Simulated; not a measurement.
# Zr4C2S2, r2SCAN: a self-consistent calculation at fixed positions

Program: an electronic-structure code (development build), plane waves with its own PAW datasets. The cell is a known structure type with other elements put in, at an estimated volume. It was generated, and needn't be a real material.

## Input

Lengths are in Å, energies in eV and positions fractional. Keys for the starting density, mixing and convergence are left out.

```yaml
crystal:
  lattice:
    - [1.650036, 2.857945, 0.0]
    - [-1.650036, 2.857945, 0.0]
    - [0.0, 0.0, 11.514272]
  atoms:
    - { symbol: Zr, position: [0.33333, 0.33334, 0.099] }
    - { symbol: Zr, position: [0.66666, 0.66667, 0.599] }
    - { symbol: Zr, position: [0.33333, 0.33334, 0.401] }
    - { symbol: Zr, position: [0.66667, 0.66667, 0.901] }
    - { symbol: C, position: [0.0, 0.0, 0.0] }
    - { symbol: C, position: [0.0, 0.0, 0.5] }
    - { symbol: S, position: [0.66667, 0.66666, 0.25] }
    - { symbol: S, position: [0.33334, 0.33333, 0.75] }
kpoints:
  mp_grid: { grid: [6, 6, 2], shift: [0.0, 0.0, 0.5] }
magnetization:
  spin_polarized: false
scf:
  occupations: { method: fermi_dirac }
  lower_state_search: "off"
hamiltonian:
  pseudopotentials: { kind: paw }
  xc: r2scan
basis:
  ecutwfc: 500
```

## Result

- Free energy: -19106.0993 eV per cell, -2388.2624 eV per atom (its zero depends on the PAW datasets)
- Energy extrapolated to zero smearing: -19106.0778 eV per cell
- Valence electrons: 68
- k-points at the start of the run: 7
- Spin: not polarised

Electrons near each atom are the smooth valence density's integral over a sphere (radii in Å: Zr 1.40, C 1.06, S 1.32). The spheres may overlap, only waves up to 11 Å⁻¹ are summed, and the values aren't ionic charges.

| Atom | Electrons |
|---|---|
| Zr 1 | 10.55 |
| Zr 2 | 10.55 |
| Zr 3 | 10.55 |
| Zr 4 | 10.55 |
| C 5 | 4.14 |
| C 6 | 4.14 |
| S 7 | 5.78 |
| S 8 | 5.78 |

Long-wave Fourier components of the smooth valence density, as its integral over the cell times exp(-iG·r), in electrons:

| h k l | d, Å | Re | Im |
|---|---|---|---|
| 0 0 2 | 5.757 | 9.98 | 0.00 |
| 0 0 4 | 2.879 | -8.15 | 0.00 |
| 1 0 0 | 2.858 | -8.98 | 0.00 |
| 0 1 0 | 2.858 | -8.98 | 0.00 |
| 1 1 0 | 2.858 | -8.98 | 0.00 |
| 1 0 1 | 2.774 | -6.91 | 0.00 |
| 1 0 -1 | 2.774 | 6.91 | 0.00 |
| 0 1 1 | 2.774 | -6.91 | 0.00 |
| 0 1 -1 | 2.774 | 6.91 | 0.00 |
| 1 1 1 | 2.774 | 6.91 | 0.00 |
| 1 1 -1 | 2.774 | -6.91 | 0.00 |
| 1 0 2 | 2.560 | 2.89 | 0.00 |
| 1 0 -2 | 2.560 | 2.89 | 0.00 |
| 0 1 2 | 2.560 | 2.89 | 0.00 |

This state isn't known to be the ground state.
